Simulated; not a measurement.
# NaCrS2, r2SCAN +U: a self-consistent calculation at fixed positions

Program: an electronic-structure code (development build), plane waves with its own PAW datasets. The cell matches entry 9012109 of the Crystallography Open Database, at 1.050 times its volume per atom.

## Input

Lengths are in Å, energies in eV and positions fractional. Keys for the starting density, mixing and convergence are left out.

```yaml
crystal:
  lattice:
    - [1.80622713, 1.04282887, 6.60345134]
    - [-1.80622713, 1.04282887, 6.60345134]
    - [0.0, -2.08564758, 6.60345134]
  atoms:
    - { symbol: Na, position: [0.5, 0.5, 0.5] }
    - { symbol: Cr, position: [0.0, 0.0, 0.0] }
    - { symbol: S, position: [0.2662, 0.2662, 0.2662] }
    - { symbol: S, position: [0.7338, 0.7338, 0.7338] }
kpoints:
  mp_grid: { grid: [6, 6, 6], shift: [0.0, 0.0, 0.0] }
magnetization:
  spin_polarized: false
scf:
  occupations: { method: fermi_dirac }
  lower_state_search: "off"
hamiltonian:
  pseudopotentials: { kind: paw }
  xc: r2scan
  hubbard: { projectors: atomic, sites: [{ species: Cr, l: d, u_eff: 3.75 }] }
basis:
  ecutwfc: 500
```

## Result

- Free energy: -6681.9770 eV per cell, -1670.4943 eV per atom (its zero depends on the PAW datasets)
- Energy extrapolated to zero smearing: -6681.9059 eV per cell
- Valence electrons: 35
- k-points at the start of the run: 32
- Spin: not polarised

Electrons near each atom are the smooth valence density's integral over a sphere (radii in Å: Na 1.40, Cr 1.40, S 1.32). The spheres may overlap, only waves up to 11 Å⁻¹ are summed, and the values aren't ionic charges.

| Atom | Electrons |
|---|---|
| Na 1 | 8.28 |
| Cr 2 | 13.18 |
| S 3 | 5.39 |
| S 4 | 5.39 |

Eigenvalues of the Hubbard occupation matrices (for one spin):

- Cr 2 3d: 0.14 0.46 0.46 0.87 0.87

Long-wave Fourier components of the smooth valence density, as its integral over the cell times exp(-iG·r), in electrons:

| h k l | d, Å | Re | Im |
|---|---|---|---|
| 1 1 1 | 6.604 | 7.51 | 0.00 |
| 2 2 2 | 3.302 | 11.7 | 0.00 |
| 0 1 0 | 3.090 | 2.16 | 0.00 |
| 1 0 0 | 3.090 | 2.16 | 0.00 |
| 0 0 1 | 3.090 | 2.16 | 0.00 |
| 0 1 1 | 2.983 | 10.7 | 0.00 |
| 1 0 1 | 2.983 | 10.7 | 0.00 |
| 1 1 0 | 2.983 | 10.7 | 0.00 |
| 1 2 1 | 2.645 | 18.6 | 0.00 |
| 2 1 1 | 2.645 | 18.6 | 0.00 |
| 1 1 2 | 2.645 | 18.6 | 0.00 |
| 2 2 1 | 2.455 | 0.37 | 0.00 |
| 1 2 2 | 2.455 | 0.37 | 0.00 |
| 2 1 2 | 2.455 | 0.37 | 0.00 |

A later search on this cell and these settings reached a state 37 meV per atom lower, so the state above isn't the ground state.
